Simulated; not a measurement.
# Au7Cu, a composed functional: a self-consistent calculation at fixed positions

Program: an electronic-structure code (development build), plane waves with its own PAW datasets. The cell is a known structure type with other elements put in, then strained and with its atoms displaced. It was generated, and needn't be a real material.

## Input

Lengths are in Å, energies in eV and positions fractional. Keys for the starting density, mixing and convergence are left out.

```yaml
crystal:
  lattice:
    - [-0.066144, 4.137659, 4.052331]
    - [3.97157, -0.062206, 4.048392]
    - [3.881697, 4.043847, 0.027668]
  atoms:
    - { symbol: Au, position: [0.478118, 0.500475, 0.482753] }
    - { symbol: Au, position: [0.594848, 0.950588, 0.940597] }
    - { symbol: Au, position: [0.504058, 0.933821, 0.54048] }
    - { symbol: Au, position: [0.021266, 0.458317, 0.529343] }
    - { symbol: Au, position: [0.997278, 0.521134, 0.01422] }
    - { symbol: Au, position: [0.433146, 0.484213, 0.018856] }
    - { symbol: Au, position: [0.982334, 0.030878, 0.436986] }
    - { symbol: Cu, position: [0.021085, 0.981679, 0.967109] }
kpoints:
  mp_grid: { grid: [2, 2, 3], shift: [0, 0, 0] }
magnetization:
  spin_polarized: false
scf:
  occupations: { method: fermi_dirac }
hamiltonian:
  pseudopotentials: { kind: paw }
  xc:
    exchange: pbe
    correlation: pbe
    exx: { coeff: 0.426, omega: 0.339 }
basis:
  ecutwfc: 420
```

## Result

The hybrid ran on the mesh above. Its free energy and density were then corrected to a 4×4×4 mesh, by adding the change that a PBE run showed between the two meshes.

- Free energy: -98701.8403 eV per cell, -12337.7300 eV per atom (its zero depends on the PAW datasets)
- Valence electrons: 152
- k-points at the start of the run: 8
- Spin: not polarised

Electrons near each atom are the smooth valence density's integral over a sphere (radii in Å: Au 1.40, Cu 1.40). The spheres may overlap, only waves up to 11 Å⁻¹ are summed, and the values aren't ionic charges.

| Atom | Electrons |
|---|---|
| Au 1 | 17.97 |
| Au 2 | 18.11 |
| Au 3 | 18.01 |
| Au 4 | 18.00 |
| Au 5 | 18.21 |
| Au 6 | 18.09 |
| Au 7 | 17.99 |
| Cu 8 | 18.59 |

Long-wave Fourier components of the smooth valence density, as its integral over the cell times exp(-iG·r), in electrons:

| h k l | d, Å | Re | Im |
|---|---|---|---|
| 1 0 0 | 4.724 | 5.24 | -1.68 |
| 0 1 0 | 4.719 | -0.26 | 6.49 |
| 1 1 1 | 4.623 | 1.40 | 3.74 |
| 0 0 1 | 4.581 | 1.97 | 4.96 |
| 1 0 1 | 4.119 | 4.32 | -3.94 |
| 1 1 0 | 4.036 | 1.69 | 6.00 |
| 0 1 1 | 3.958 | -1.39 | 15.0 |
| 1 -1 0 | 2.911 | 7.86 | 21.7 |
| 2 1 1 | 2.895 | 5.47 | -14.8 |
| 0 1 -1 | 2.872 | 6.46 | -1.08 |
| 1 2 1 | 2.835 | 2.41 | -4.19 |
| 1 0 -1 | 2.817 | 8.82 | 5.29 |
| 1 1 2 | 2.800 | 0.34 | 21.8 |
| 2 0 1 | 2.501 | 2.01 | -4.10 |

This state isn't known to be the ground state.
